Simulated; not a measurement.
# Nb5Sr2N9, PBE: a self-consistent calculation at fixed positions

Program: an electronic-structure code (development build), plane waves with its own PAW datasets. The cell is a known structure type with other elements put in, then strained and with its atoms displaced. It was generated, and needn't be a real material.

## Input

Lengths are in Å, energies in eV and positions fractional. Keys for the starting density, mixing and convergence are left out.

```yaml
crystal:
  lattice:
    - [4.120314, 0.016375, 0.007713]
    - [0.016375, 4.168341, -0.024569]
    - [0.022428, -0.071444, 12.074608]
  atoms:
    - { symbol: Nb, position: [0.976547, 0.492542, 0.497775] }
    - { symbol: Nb, position: [0.508308, 0.02637, 0.493663] }
    - { symbol: Nb, position: [0.532197, 0.492357, 0.327739] }
    - { symbol: Nb, position: [0.492527, 0.497623, 0.68264] }
    - { symbol: Nb, position: [0.477203, 0.525642, 0.997135] }
    - { symbol: Sr, position: [0.98678, 0.003512, 0.177953] }
    - { symbol: Sr, position: [0.97431, 0.981386, 0.830685] }
    - { symbol: "N", position: [0.501456, 0.011585, 0.995725] }
    - { symbol: "N", position: [0.99786, 0.502056, 0.996199] }
    - { symbol: "N", position: [0.499553, 0.532752, 0.167894] }
    - { symbol: "N", position: [0.498614, 0.478631, 0.837724] }
    - { symbol: "N", position: [0.510256, 0.025824, 0.324585] }
    - { symbol: "N", position: [0.018416, 0.495359, 0.328467] }
    - { symbol: "N", position: [0.487732, 0.989965, 0.674718] }
    - { symbol: "N", position: [0.001178, 0.520972, 0.660514] }
    - { symbol: "N", position: [0.989254, 0.998015, 0.486322] }
kpoints:
  mp_grid: { grid: [5, 4, 2], shift: [0.0, 0.5, 0.5] }
magnetization:
  spin_polarized: false
scf:
  occupations: { method: fermi_dirac }
  lower_state_search: "off"
hamiltonian:
  pseudopotentials: { kind: paw }
  xc: pbe
basis:
  ecutwfc: 420
```

## Result

- Free energy: -33314.1679 eV per cell, -2082.1355 eV per atom (its zero depends on the PAW datasets)
- Energy extrapolated to zero smearing: -33314.0287 eV per cell
- Valence electrons: 130
- k-points at the start of the run: 20
- Spin: not polarised

Electrons near each atom are the smooth valence density's integral over a sphere (radii in Å: Nb 1.40, Sr 1.40, N 1.02). The spheres may overlap, only waves up to 11 Å⁻¹ are summed, and the values aren't ionic charges.

| Atom | Electrons |
|---|---|
| Nb 1 | 12.08 |
| Nb 2 | 11.94 |
| Nb 3 | 12.20 |
| Nb 4 | 12.08 |
| Nb 5 | 12.08 |
| Sr 6 | 8.06 |
| Sr 7 | 8.07 |
| N 8 | 4.77 |
| N 9 | 4.80 |
| N 10 | 4.85 |
| N 11 | 5.03 |
| N 12 | 5.00 |
| N 13 | 5.00 |
| N 14 | 4.90 |
| N 15 | 5.00 |
| N 16 | 5.09 |

Long-wave Fourier components of the smooth valence density, as its integral over the cell times exp(-iG·r), in electrons:

| h k l | d, Å | Re | Im |
|---|---|---|---|
| 0 0 1 | 12.074 | -14.1 | -0.78 |
| 0 0 2 | 6.037 | 9.41 | 4.00 |
| 0 1 0 | 4.168 | -18.1 | -0.36 |
| 1 0 0 | 4.120 | -18.0 | 3.24 |
| 0 0 3 | 4.025 | 8.34 | -0.69 |
| 0 1 -1 | 3.954 | -1.59 | 4.48 |
| 0 1 1 | 3.926 | -4.16 | 2.70 |
| 1 0 1 | 3.904 | -2.21 | -3.81 |
| 1 0 -1 | 3.895 | -5.66 | -1.96 |
| 0 1 -2 | 3.449 | 0.06 | -1.12 |
| 0 1 2 | 3.411 | 4.16 | -0.23 |
| 1 0 2 | 3.409 | 1.55 | -0.95 |
| 1 0 -2 | 3.397 | 5.75 | 0.44 |
| 0 0 4 | 3.018 | 14.6 | 4.36 |

This state isn't known to be the ground state.
